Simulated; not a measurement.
# GaS, r2SCAN0: a self-consistent calculation at fixed positions

Program: an electronic-structure code (development build), plane waves with its own PAW datasets. The cell is a known structure type with other elements put in, then strained and with its atoms displaced. It was generated, and needn't be a real material.

## Input

Lengths are in Å, energies in eV and positions fractional. Keys for the starting density, mixing and convergence are left out.

```yaml
crystal:
  lattice:
    - [-0.00089, 2.788812, 2.797218]
    - [2.78827, -0.006995, 2.803323]
    - [2.791267, 2.797914, -0.009992]
  atoms:
    - { symbol: Ga, position: [0.010698, 0.957504, 0.009787] }
    - { symbol: S, position: [0.228067, 0.251084, 0.229076] }
kpoints:
  mp_grid: { grid: [3, 3, 3], shift: [0, 0, 0] }
magnetization:
  spin_polarized: false
scf:
  occupations: { method: gaussian, width: 0.1021 }
hamiltonian:
  pseudopotentials: { kind: paw }
  xc: r2scan0
basis:
  ecutwfc: 500
```

## Result

The hybrid ran on the mesh above. Its free energy and density were then corrected to a 6×6×6 mesh, by adding the change that an r2SCAN run showed between the two meshes.

- Free energy: -4694.7829 eV per cell, -2347.3915 eV per atom (its zero depends on the PAW datasets)
- Valence electrons: 19
- k-points at the start of the run: 14
- Spin: not polarised

Electrons near each atom are the smooth valence density's integral over a sphere (radii in Å: Ga 1.40, S 1.32). The spheres may overlap, only waves up to 11 Å⁻¹ are summed, and the values aren't ionic charges.

| Atom | Electrons |
|---|---|
| Ga 1 | 11.98 |
| S 2 | 5.41 |

Long-wave Fourier components of the smooth valence density, as the integral over the cell of the density times exp(-iG·r), in electrons:

| h k l | d, Å | Re | Im |
|---|---|---|---|
| 0 0 1 | 3.239 | 9.78 | -3.55 |
| 0 1 0 | 3.234 | 9.00 | -0.48 |
| 1 0 0 | 3.225 | 9.78 | -3.59 |
| 1 1 1 | 3.223 | 8.50 | 4.11 |
| 1 1 0 | 2.805 | 6.30 | 1.44 |
| 1 0 1 | 2.797 | 6.43 | -1.76 |
| 0 1 1 | 2.790 | 6.28 | 1.50 |
| 0 1 -1 | 1.986 | 7.31 | 2.13 |
| 1 0 -1 | 1.980 | 7.70 | -0.04 |
| 1 2 1 | 1.977 | 7.14 | 2.93 |
| 1 1 2 | 1.976 | 7.57 | 0.81 |
| 2 1 1 | 1.975 | 7.57 | 0.78 |
| 1 -1 0 | 1.975 | 7.24 | -2.16 |
| 1 1 -1 | 1.694 | 5.84 | 1.38 |

This state isn't known to be the ground state.
